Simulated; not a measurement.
# Ga4Os4, PBEsol: a self-consistent calculation at fixed positions

Program: an electronic-structure code (development build), plane waves with its own PAW datasets. The cell is a known structure type with other elements put in, at an estimated volume. It was generated, and needn't be a real material.

## Input

Lengths are in Å, energies in eV and positions fractional. Keys for the starting density, mixing and convergence are left out.

```yaml
crystal:
  lattice:
    - [4.80267341, 0.0, 0.0]
    - [0.0, 4.80267341, 0.0]
    - [0.0, 0.0, 4.80267341]
  atoms:
    - { symbol: Ga, position: [0.84, 0.84, 0.84] }
    - { symbol: Ga, position: [0.66, 0.16, 0.34] }
    - { symbol: Ga, position: [0.34, 0.66, 0.16] }
    - { symbol: Ga, position: [0.16, 0.34, 0.66] }
    - { symbol: Os, position: [0.14, 0.14, 0.14] }
    - { symbol: Os, position: [0.36, 0.86, 0.64] }
    - { symbol: Os, position: [0.64, 0.36, 0.86] }
    - { symbol: Os, position: [0.86, 0.64, 0.36] }
kpoints:
  mp_grid: { grid: [4, 4, 4], shift: [0.0, 0.0, 0.0] }
magnetization:
  spin_polarized: false
scf:
  occupations: { method: fermi_dirac }
  lower_state_search: "off"
hamiltonian:
  pseudopotentials: { kind: paw }
  xc: pbesol
basis:
  ecutwfc: 420
```

## Result

- Free energy: -59976.4670 eV per cell, -7497.0584 eV per atom (its zero depends on the PAW datasets)
- Energy extrapolated to zero smearing: -59976.3869 eV per cell
- Valence electrons: 116
- k-points at the start of the run: 11
- Spin: not polarised

Electrons near each atom are the smooth valence density's integral over a sphere (radii in Å: Ga 1.40, Os 1.40). The spheres may overlap, only waves up to 11 Å⁻¹ are summed, and the values aren't ionic charges.

| Atom | Electrons |
|---|---|
| Ga 1 | 12.74 |
| Ga 2 | 12.74 |
| Ga 3 | 12.74 |
| Ga 4 | 12.74 |
| Os 5 | 15.05 |
| Os 6 | 15.05 |
| Os 7 | 15.05 |
| Os 8 | 15.05 |

Long-wave Fourier components of the smooth valence density, as its integral over the cell times exp(-iG·r), in electrons:

| h k l | d, Å | Re | Im |
|---|---|---|---|
| 0 1 1 | 3.396 | 0.00 | -2.52 |
| 0 1 -1 | 3.396 | 0.00 | -2.52 |
| 1 0 1 | 3.396 | 0.00 | -2.52 |
| 1 0 -1 | 3.396 | 0.00 | 2.52 |
| 1 1 0 | 3.396 | 0.00 | -2.52 |
| 1 -1 0 | 3.396 | 0.00 | -2.52 |
| 1 1 1 | 2.773 | 14.0 | -5.71 |
| 1 1 -1 | 2.773 | 14.0 | 5.71 |
| 1 -1 1 | 2.773 | 14.0 | 5.71 |
| 1 -1 -1 | 2.773 | 14.0 | -5.71 |
| 0 0 2 | 2.401 | -18.6 | 0.00 |
| 0 2 0 | 2.401 | -18.6 | 0.00 |
| 2 0 0 | 2.401 | -18.6 | 0.00 |
| 0 1 2 | 2.148 | 0.00 | -0.25 |

This state isn't known to be the ground state.
